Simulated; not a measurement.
# MgN2Be2, a composed functional: a self-consistent calculation at fixed positions

Program: an electronic-structure code (development build), plane waves with its own PAW datasets. The cell matches entry 1535035 of the Crystallography Open Database, at 1.041 times its volume per atom.

## Input

Lengths are in Å, energies in eV and positions fractional. Keys for the starting density, mixing and convergence are left out.

```yaml
crystal:
  lattice:
    - [1.497589, 2.593895, 0.0]
    - [-1.497589, 2.593895, 0.0]
    - [0.0, 0.0, 5.156655]
  atoms:
    - { symbol: Mg, position: [0.0, 0.0, 0.0] }
    - { symbol: "N", position: [0.33333, 0.33334, 0.2759] }
    - { symbol: "N", position: [0.66667, 0.66666, 0.7241] }
    - { symbol: Be, position: [0.33333, 0.33334, 0.622] }
    - { symbol: Be, position: [0.66667, 0.66666, 0.378] }
kpoints:
  mp_grid: { grid: [7, 7, 4], shift: [0.0, 0.0, 0.5] }
magnetization:
  spin_polarized: false
scf:
  occupations: { method: fermi_dirac, width: 0.1234 }
  lower_state_search: "off"
hamiltonian:
  pseudopotentials: { kind: paw }
  xc: { exchange: rpbe, correlation: none }
basis:
  ecutwfc: 420
```

## Result

- Free energy: -2857.1212 eV per cell, -571.4242 eV per atom (its zero depends on the PAW datasets)
- Energy extrapolated to zero smearing: -2857.1212 eV per cell
- Valence electrons: 24
- k-points at the start of the run: 24
- Spin: not polarised

Electrons near each atom are the smooth valence density's integral over a sphere (radii in Å: Mg 1.40, N 1.02, Be 1.31). The spheres may overlap, only waves up to 11 Å⁻¹ are summed, and the values aren't ionic charges.

| Atom | Electrons |
|---|---|
| Mg 1 | 9.48 |
| N 2 | 5.13 |
| N 3 | 5.13 |
| Be 4 | 3.37 |
| Be 5 | 3.37 |

Long-wave Fourier components of the smooth valence density, as the integral over the cell of the density times exp(-iG·r), in electrons:

| h k l | d, Å | Re | Im |
|---|---|---|---|
| 0 0 1 | 5.157 | 5.27 | 0.00 |
| 1 1 0 | 2.594 | 3.14 | 0.00 |
| 0 1 0 | 2.594 | 3.14 | 0.00 |
| 1 0 0 | 2.594 | 3.14 | 0.00 |
| 0 0 2 | 2.578 | 0.74 | 0.00 |
| 1 1 1 | 2.317 | 11.3 | 0.00 |
| 1 1 -1 | 2.317 | 2.57 | 0.00 |
| 0 1 1 | 2.317 | 2.57 | 0.00 |
| 0 1 -1 | 2.317 | 11.3 | 0.00 |
| 1 0 1 | 2.317 | 2.57 | 0.00 |
| 1 0 -1 | 2.317 | 11.3 | 0.00 |
| 1 1 2 | 1.829 | 6.18 | 0.00 |
| 1 1 -2 | 1.829 | 7.98 | 0.00 |
| 0 1 2 | 1.829 | 7.98 | 0.00 |

This state isn't known to be the ground state.
